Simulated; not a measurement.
# SmBW3, PBE: a self-consistent calculation at fixed positions

Program: an electronic-structure code (development build), plane waves with its own PAW datasets. The cell is a known structure type with other elements put in, at an estimated volume. It was generated, and needn't be a real material.

## Input

Lengths are in Å, energies in eV and positions fractional. Keys for the starting density, mixing and convergence are left out.

```yaml
crystal:
  lattice:
    - [4.205818, 0.0, 0.0]
    - [0.0, 4.205818, 0.0]
    - [0.0, 0.0, 4.205818]
  atoms:
    - { symbol: Sm, position: [0.0, 0.0, 0.0] }
    - { symbol: B, position: [0.5, 0.5, 0.5] }
    - { symbol: W, position: [0.0, 0.5, 0.5] }
    - { symbol: W, position: [0.5, 0.0, 0.5] }
    - { symbol: W, position: [0.5, 0.5, 0.0] }
kpoints:
  mp_grid: { grid: [4, 4, 4], shift: [0.0, 0.0, 0.0] }
magnetization:
  spin_polarized: false
scf:
  occupations: { method: fermi_dirac }
  lower_state_search: "off"
hamiltonian:
  pseudopotentials: { kind: paw }
  xc: pbe
basis:
  ecutwfc: 420
```

## Result

- Free energy: -39548.3255 eV per cell, -7909.6651 eV per atom (its zero depends on the PAW datasets)
- Energy extrapolated to zero smearing: -39548.1063 eV per cell
- Valence electrons: 61
- k-points at the start of the run: 10
- Spin: not polarised

Electrons near each atom are the smooth valence density's integral over a sphere (radii in Å: Sm 1.40, B 1.15, W 1.40). The spheres may overlap, only waves up to 11 Å⁻¹ are summed, and the values aren't ionic charges.

| Atom | Electrons |
|---|---|
| Sm 1 | 14.19 |
| B 2 | 3.94 |
| W 3 | 12.76 |
| W 4 | 12.76 |
| W 5 | 12.76 |

Long-wave Fourier components of the smooth valence density, as its integral over the cell times exp(-iG·r), in electrons:

| h k l | d, Å | Re | Im |
|---|---|---|---|
| 0 0 1 | 4.206 | -0.61 | 0.00 |
| 0 1 0 | 4.206 | -0.61 | 0.00 |
| 1 0 0 | 4.206 | -0.61 | 0.00 |
| 0 1 1 | 2.974 | 2.81 | 0.00 |
| 0 1 -1 | 2.974 | 2.81 | 0.00 |
| 1 0 1 | 2.974 | 2.81 | 0.00 |
| 1 0 -1 | 2.974 | 2.81 | 0.00 |
| 1 1 0 | 2.974 | 2.81 | 0.00 |
| 1 -1 0 | 2.974 | 2.81 | 0.00 |
| 1 1 1 | 2.428 | 22.2 | 0.00 |
| 1 1 -1 | 2.428 | 22.2 | 0.00 |
| 1 -1 1 | 2.428 | 22.2 | 0.00 |
| 1 -1 -1 | 2.428 | 22.2 | 0.00 |
| 0 0 2 | 2.103 | 18.9 | 0.00 |

This state isn't known to be the ground state.
